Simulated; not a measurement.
# F6CdPt, r2SCAN: a self-consistent calculation at fixed positions

Program: an electronic-structure code (development build), plane waves with its own PAW datasets. The cell matches entry 1536607 of the Crystallography Open Database, at 1.033 times its volume per atom.

## Input

Lengths are in Å, energies in eV and positions fractional. Keys for the starting density, mixing and convergence are left out.

```yaml
crystal:
  lattice:
    - [5.173614, 0.0, 0.0]
    - [-2.586807, 4.480483, 0.0]
    - [-2.586807, 1.493494, 4.927296]
  atoms:
    - { symbol: F, position: [0.248, 0.085, 0.787] }
    - { symbol: F, position: [0.915, 0.376, 0.787] }
    - { symbol: F, position: [0.624, 0.752, 0.787] }
    - { symbol: F, position: [0.752, 0.915, 0.213] }
    - { symbol: F, position: [0.085, 0.624, 0.213] }
    - { symbol: F, position: [0.376, 0.248, 0.213] }
    - { symbol: Cd, position: [0.5, 0.5, 0.5] }
    - { symbol: Pt, position: [0.0, 0.0, 0.0] }
kpoints:
  mp_grid: { grid: [4, 4, 4], shift: [0.0, 0.0, 0.0] }
magnetization:
  spin_polarized: false
scf:
  occupations: { method: fermi_dirac }
  lower_state_search: "off"
hamiltonian:
  pseudopotentials: { kind: paw }
  xc: r2scan
basis:
  ecutwfc: 500
```

## Result

- Free energy: -25661.3374 eV per cell, -3207.6672 eV per atom (its zero depends on the PAW datasets)
- Energy extrapolated to zero smearing: -25661.3374 eV per cell
- Valence electrons: 80
- k-points at the start of the run: 14
- Spin: not polarised

Electrons near each atom are the smooth valence density's integral over a sphere (radii in Å: F 0.96, Cd 1.40, Pt 1.40). The spheres may overlap, only waves up to 11 Å⁻¹ are summed, and the values aren't ionic charges.

| Atom | Electrons |
|---|---|
| F 1 | 6.75 |
| F 2 | 6.75 |
| F 3 | 6.75 |
| F 4 | 6.75 |
| F 5 | 6.75 |
| F 6 | 6.75 |
| Cd 7 | 18.53 |
| Pt 8 | 17.66 |

Long-wave Fourier components of the smooth valence density, as its integral over the cell times exp(-iG·r), in electrons:

| h k l | d, Å | Re | Im |
|---|---|---|---|
| 0 0 1 | 4.927 | 6.52 | 0.00 |
| 0 1 0 | 4.288 | -0.54 | 0.00 |
| 1 0 0 | 4.288 | -0.54 | 0.00 |
| 1 -1 -1 | 4.288 | -0.54 | 0.00 |
| 0 1 1 | 3.831 | 30.7 | 0.00 |
| 1 0 -1 | 3.831 | 30.7 | 0.00 |
| 1 -1 0 | 3.831 | 30.7 | 0.00 |
| 0 1 -1 | 2.851 | 21.2 | 0.00 |
| 1 0 1 | 2.851 | 21.2 | 0.00 |
| 1 -1 -2 | 2.851 | 21.2 | 0.00 |
| 1 1 0 | 2.587 | 6.70 | 0.00 |
| 1 -2 -1 | 2.587 | 6.70 | 0.00 |
| 2 -1 -1 | 2.587 | 6.70 | 0.00 |
| 0 1 2 | 2.468 | -3.53 | 0.00 |

This state isn't known to be the ground state.
